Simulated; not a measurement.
# Ir5Ce, PBE: a self-consistent calculation at fixed positions

Program: an electronic-structure code (development build), plane waves with its own PAW datasets. The cell is strained, with displaced atoms. It was generated, and needn't be a real material.

## Input

Lengths are in Å, energies in eV and positions fractional. Keys for the starting density, mixing and convergence are left out.

```yaml
crystal:
  lattice:
    - [5.269738, 0.027672, -0.015955]
    - [-2.610904, 4.544762, 0.034437]
    - [-0.013073, 0.025035, 4.37058]
  atoms:
    - { symbol: Ir, position: [0.338676, 0.674209, 0.002298] }
    - { symbol: Ir, position: [0.662765, 0.336745, 0.004146] }
    - { symbol: Ce, position: [0.006029, 0.008599, 0.9934] }
    - { symbol: Ir, position: [0.504483, 0.004854, 0.499085] }
    - { symbol: Ir, position: [0.487761, 0.503337, 0.495429] }
    - { symbol: Ir, position: [0.002182, 0.498212, 0.506855] }
kpoints:
  mp_grid: { grid: [4, 4, 4], shift: [0.5, 0.0, 0.0] }
magnetization:
  spin_polarized: false
scf:
  occupations: { method: fermi_dirac, width: 0.0144 }
  lower_state_search: "off"
hamiltonian:
  pseudopotentials: { kind: paw }
  xc: pbe
basis:
  ecutwfc: 420
```

## Result

- Free energy: -66254.1677 eV per cell, -11042.3613 eV per atom (its zero depends on the PAW datasets)
- Energy extrapolated to zero smearing: -66254.1662 eV per cell
- Valence electrons: 97
- k-points at the start of the run: 32
- Spin: not polarised

Electrons near each atom are the smooth valence density's integral over a sphere (radii in Å: Ir 1.40, Ce 1.40). The spheres may overlap, only waves up to 11 Å⁻¹ are summed, and the values aren't ionic charges.

| Atom | Electrons |
|---|---|
| Ir 1 | 16.16 |
| Ir 2 | 16.12 |
| Ce 3 | 9.34 |
| Ir 4 | 16.20 |
| Ir 5 | 16.22 |
| Ir 6 | 16.17 |

Long-wave Fourier components of the smooth valence density, as its integral over the cell times exp(-iG·r), in electrons:

| h k l | d, Å | Re | Im |
|---|---|---|---|
| 1 0 0 | 4.583 | -19.6 | -1.07 |
| 0 1 0 | 4.558 | -18.6 | -0.25 |
| 1 -1 0 | 4.541 | -18.6 | 1.33 |
| 0 0 1 | 4.370 | -5.55 | -0.11 |
| 0 1 1 | 3.173 | 5.07 | 0.50 |
| 1 -1 -1 | 3.167 | 5.35 | -1.21 |
| 1 0 1 | 3.164 | 4.44 | 1.75 |
| 1 0 -1 | 3.162 | 4.24 | -0.74 |
| 0 1 -1 | 3.136 | 5.13 | 0.08 |
| 1 -1 1 | 3.132 | 5.06 | -1.75 |
| 1 1 0 | 2.644 | 11.9 | 0.02 |
| 2 -1 0 | 2.635 | 12.0 | -1.04 |
| 1 -2 0 | 2.620 | 11.8 | -0.29 |
| 2 0 0 | 2.292 | 17.1 | 0.36 |

This state isn't known to be the ground state.
